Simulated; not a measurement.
# AgBr, a composed functional: a self-consistent calculation at fixed positions

Program: an electronic-structure code (development build), plane waves with its own PAW datasets. The cell is a known structure type with other elements put in, at an estimated volume. It was generated, and needn't be a real material.

## Input

Lengths are in Å, energies in eV and positions fractional. Keys for the starting density, mixing and convergence are left out.

```yaml
crystal:
  lattice:
    - [0.0, 2.920261, 2.920261]
    - [2.920261, 0.0, 2.920261]
    - [2.920261, 2.920261, 0.0]
  atoms:
    - { symbol: Ag, position: [0.5, 0.5, 0.5] }
    - { symbol: Br, position: [0.0, 0.0, 0.0] }
kpoints:
  mp_grid: { grid: [5, 5, 5], shift: [0.0, 0.0, 0.0] }
magnetization:
  spin_polarized: false
scf:
  occupations: { method: fermi_dirac, width: 0.0123 }
  lower_state_search: "off"
hamiltonian:
  pseudopotentials: { kind: paw }
  xc: { exchange: rpbe, correlation: lyp }
basis:
  ecutwfc: 420
```

## Result

- Free energy: -10385.6101 eV per cell, -5192.8050 eV per atom (its zero depends on the PAW datasets)
- Energy extrapolated to zero smearing: -10385.6101 eV per cell
- Valence electrons: 26
- k-points at the start of the run: 10
- Spin: not polarised

Electrons near each atom are the smooth valence density's integral over a sphere (radii in Å: Ag 1.40, Br 1.40). The spheres may overlap, only waves up to 11 Å⁻¹ are summed, and the values aren't ionic charges.

| Atom | Electrons |
|---|---|
| Ag 1 | 17.86 |
| Br 2 | 6.10 |

Long-wave Fourier components of the smooth valence density, as its integral over the cell times exp(-iG·r), in electrons:

| h k l | d, Å | Re | Im |
|---|---|---|---|
| 0 0 1 | 3.372 | -10.2 | 0.00 |
| 0 1 0 | 3.372 | -10.2 | 0.00 |
| 1 0 0 | 3.372 | -10.2 | 0.00 |
| 1 1 1 | 3.372 | -10.2 | 0.00 |
| 0 1 1 | 2.920 | 15.2 | 0.00 |
| 1 0 1 | 2.920 | 15.2 | 0.00 |
| 1 1 0 | 2.920 | 15.2 | 0.00 |
| 0 1 -1 | 2.065 | 9.74 | 0.00 |
| 1 0 -1 | 2.065 | 9.74 | 0.00 |
| 1 1 2 | 2.065 | 9.74 | 0.00 |
| 1 2 1 | 2.065 | 9.74 | 0.00 |
| 1 -1 0 | 2.065 | 9.74 | 0.00 |
| 2 1 1 | 2.065 | 9.74 | 0.00 |
| 0 1 2 | 1.761 | -6.71 | 0.00 |

This state isn't known to be the ground state.
